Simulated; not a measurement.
# Hg2GeSe4S, PBE: a self-consistent calculation at fixed positions

Program: an electronic-structure code (development build), plane waves with its own PAW datasets. The cell is a crystal's, with a point defect. It was generated, and needn't be a real material.

## Input

Lengths are in Å, energies in eV and positions fractional. Keys for the starting density, mixing and convergence are left out.

```yaml
crystal:
  lattice:
    - [0.021529, 5.808732, -0.018027]
    - [5.811805, 0.021529, -0.070515]
    - [2.986565, 2.933, -5.895084]
  atoms:
    - { symbol: Hg, position: [0.243243, 0.733408, 0.510674] }
    - { symbol: Ge, position: [0.727311, 0.272286, 0.488519] }
    - { symbol: Se, position: [0.868196, 0.288243, 0.768972] }
    - { symbol: Se, position: [0.664608, 0.641401, 0.228097] }
    - { symbol: Se, position: [0.350746, 0.955923, 0.754023] }
    - { symbol: Se, position: [0.061887, 0.11455, 0.215982] }
    - { symbol: Hg, position: [0.521, 0.526787, 0.981401] }
    - { symbol: S, position: [0.968459, 0.59693, 0.929839] }
kpoints:
  mp_grid: { grid: [4, 4, 3], shift: [0.0, 0.5, 0.0] }
magnetization:
  spin_polarized: false
scf:
  occupations: { method: gaussian, width: 0.1462 }
  lower_state_search: "off"
hamiltonian:
  pseudopotentials: { kind: paw }
  xc: pbe
total_charge: -2
basis:
  ecutwfc: 420
```

## Result

- Free energy: -54678.7945 eV per cell, -6834.8493 eV per atom (its zero depends on the PAW datasets)
- Energy extrapolated to zero smearing: -54678.7821 eV per cell
- Valence electrons: 126
- k-points at the start of the run: 24
- Spin: not polarised

Electrons near each atom are the smooth valence density's integral over a sphere (radii in Å: Hg 1.40, Ge 1.40, Se 1.40, S 1.32). The spheres may overlap, only waves up to 11 Å⁻¹ are summed, and the values aren't ionic charges.

| Atom | Electrons |
|---|---|
| Hg 1 | 18.75 |
| Ge 2 | 13.18 |
| Se 3 | 15.12 |
| Se 4 | 15.35 |
| Se 5 | 15.18 |
| Se 6 | 14.97 |
| Hg 7 | 18.73 |
| S 8 | 5.66 |

Long-wave Fourier components of the smooth valence density, as its integral over the cell times exp(-iG·r), in electrons:

| h k l | d, Å | Re | Im |
|---|---|---|---|
| 0 0 1 | 5.849 | -1.06 | 4.83 |
| 0 1 1 | 5.255 | -7.63 | 3.26 |
| 1 0 1 | 5.215 | 0.13 | 5.11 |
| 1 0 0 | 5.190 | -6.21 | 3.83 |
| 0 1 0 | 5.155 | -11.9 | 2.13 |
| 1 1 1 | 4.123 | -14.4 | -9.23 |
| 1 -1 0 | 4.093 | -9.92 | -3.72 |
| 1 1 2 | 3.404 | 27.2 | 40.2 |
| 1 -1 -1 | 3.374 | 33.2 | 42.7 |
| 1 1 0 | 3.337 | 37.2 | -42.6 |
| 1 -1 1 | 3.334 | 41.5 | -39.4 |
| 0 1 2 | 3.275 | -23.4 | 5.99 |
| 1 0 2 | 3.247 | -21.3 | -8.19 |
| 1 0 -1 | 3.229 | -14.7 | 10.6 |

This state isn't known to be the ground state.
